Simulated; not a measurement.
# Mn4Sc2, PBE: a self-consistent calculation at fixed positions

Program: an electronic-structure code (development build), plane waves with its own PAW datasets. The cell is a known structure type with other elements put in, at an estimated volume. It was generated, and needn't be a real material.

## Input

Lengths are in Å, energies in eV and positions fractional. Keys for the starting density, mixing and convergence are left out.

```yaml
crystal:
  lattice:
    - [0.0, 3.50213, 3.50213]
    - [3.50213, 0.0, 3.50213]
    - [3.50213, 3.50213, 0.0]
  atoms:
    - { symbol: Mn, position: [0.625, 0.625, 0.625] }
    - { symbol: Mn, position: [0.125, 0.625, 0.625] }
    - { symbol: Mn, position: [0.625, 0.625, 0.125] }
    - { symbol: Mn, position: [0.625, 0.125, 0.625] }
    - { symbol: Sc, position: [0.0, 0.0, 0.0] }
    - { symbol: Sc, position: [0.25, 0.25, 0.25] }
kpoints:
  mp_grid: { grid: [5, 5, 5], shift: [0.0, 0.0, 0.0] }
magnetization:
  spin_polarized: false
scf:
  occupations: { method: fermi_dirac }
  lower_state_search: "off"
hamiltonian:
  pseudopotentials: { kind: paw }
  xc: pbe
basis:
  ecutwfc: 420
```

## Result

- Free energy: -19867.8062 eV per cell, -3311.3010 eV per atom (its zero depends on the PAW datasets)
- Energy extrapolated to zero smearing: -19867.6666 eV per cell
- Valence electrons: 82
- k-points at the start of the run: 10
- Spin: not polarised

Electrons near each atom are the smooth valence density's integral over a sphere (radii in Å: Mn 1.40, Sc 1.40). The spheres may overlap, only waves up to 11 Å⁻¹ are summed, and the values aren't ionic charges.

| Atom | Electrons |
|---|---|
| Mn 1 | 14.89 |
| Mn 2 | 14.89 |
| Mn 3 | 14.89 |
| Mn 4 | 14.89 |
| Sc 5 | 9.73 |
| Sc 6 | 9.73 |

Long-wave Fourier components of the smooth valence density, as the integral over the cell of the density times exp(-iG·r), in electrons:

| h k l | d, Å | Re | Im |
|---|---|---|---|
| 0 0 1 | 4.044 | -9.26 | 9.26 |
| 0 1 0 | 4.044 | -9.26 | 9.26 |
| 1 0 0 | 4.044 | -9.26 | 9.26 |
| 1 1 1 | 4.044 | -9.26 | -9.26 |
| 0 1 -1 | 2.476 | 10.5 | 0.00 |
| 1 0 -1 | 2.476 | 10.5 | 0.00 |
| 1 1 2 | 2.476 | 10.5 | 0.00 |
| 1 2 1 | 2.476 | 10.5 | 0.00 |
| 1 -1 0 | 2.476 | 10.5 | 0.00 |
| 2 1 1 | 2.476 | 10.5 | 0.00 |
| 0 1 2 | 2.112 | 15.5 | 15.5 |
| 0 2 1 | 2.112 | 15.5 | 15.5 |
| 1 0 2 | 2.112 | 15.5 | 15.5 |
| 1 1 -1 | 2.112 | 15.5 | -15.5 |

This state isn't known to be the ground state. Spin polarisation was switched off, and a magnetic state may lie much lower.
